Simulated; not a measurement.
# SnCo2O4, a composed functional +U: a self-consistent calculation at fixed positions

Program: an electronic-structure code (development build), plane waves with its own PAW datasets. The cell is a known structure type with other elements put in, at an estimated volume. It was generated, and needn't be a real material.

## Input

Lengths are in Å, energies in eV and positions fractional. Keys for the starting density, mixing and convergence are left out.

```yaml
crystal:
  lattice:
    - [0.0, 3.55366143, 0.0]
    - [3.55366143, 0.0, 0.0]
    - [1.77683021, 1.77683021, -5.28999392]
  atoms:
    - { symbol: Sn, position: [0.0, 0.0, 0.0] }
    - { symbol: Co, position: [0.374, 0.374, 0.252] }
    - { symbol: Co, position: [0.626, 0.626, 0.748] }
    - { symbol: O, position: [0.5, 0.0, 0.0] }
    - { symbol: O, position: [0.0, 0.5, 0.0] }
    - { symbol: O, position: [0.1647, 0.1647, 0.6706] }
    - { symbol: O, position: [0.8353, 0.8353, 0.3294] }
kpoints:
  mp_grid: { grid: [5, 5, 4], shift: [0.0, 0.0, 0.0] }
magnetization:
  spin_polarized: false
scf:
  occupations: { method: fermi_dirac }
  lower_state_search: "off"
hamiltonian:
  pseudopotentials: { kind: paw }
  xc: { exchange: { b88: 0.26, rpbe: 0.74 }, correlation: lyp }
  hubbard:
    projectors: all-electron-ortho-atomic
    sites: [{ species: Co, l: d, u_eff: 1.76 }]
basis:
  ecutwfc: 420
```

## Result

- Free energy: -18554.9630 eV per cell, -2650.7090 eV per atom (its zero depends on the PAW datasets)
- Energy extrapolated to zero smearing: -18554.7855 eV per cell
- Valence electrons: 72
- k-points at the start of the run: 33
- Spin: not polarised

Electrons near each atom are the smooth valence density's integral over a sphere (radii in Å: Sn 1.40, Co 1.39, O 0.95). The spheres may overlap, only waves up to 11 Å⁻¹ are summed, and the values aren't ionic charges.

| Atom | Electrons |
|---|---|
| Sn 1 | 15.97 |
| Co 2 | 16.32 |
| Co 3 | 16.32 |
| O 4 | 6.12 |
| O 5 | 6.12 |
| O 6 | 5.82 |
| O 7 | 5.82 |

Eigenvalues of the Hubbard occupation matrices (for one spin):

- Co 2 3d: 0.56 0.59 0.87 0.87 0.94
- Co 3 3d: 0.56 0.59 0.87 0.87 0.94

Long-wave Fourier components of the smooth valence density, as its integral over the cell times exp(-iG·r), in electrons:

| h k l | d, Å | Re | Im |
|---|---|---|---|
| 0 0 1 | 5.290 | 16.5 | 0.00 |
| 0 1 0 | 3.369 | -4.76 | 0.00 |
| 0 1 1 | 3.369 | -4.76 | 0.00 |
| 1 0 0 | 3.369 | -4.76 | 0.00 |
| 1 0 1 | 3.369 | -4.76 | 0.00 |
| 0 0 2 | 2.645 | -12.3 | 0.00 |
| 1 -1 0 | 2.513 | 29.7 | 0.00 |
| 1 1 1 | 2.513 | 29.7 | 0.00 |
| 0 1 2 | 2.503 | 15.3 | 0.00 |
| 0 1 -1 | 2.503 | 15.3 | 0.00 |
| 1 0 2 | 2.503 | 15.3 | 0.00 |
| 1 0 -1 | 2.503 | 15.3 | 0.00 |
| 1 1 0 | 2.270 | -4.60 | 0.00 |
| 1 1 2 | 2.270 | -4.60 | 0.00 |

This state isn't known to be the ground state.
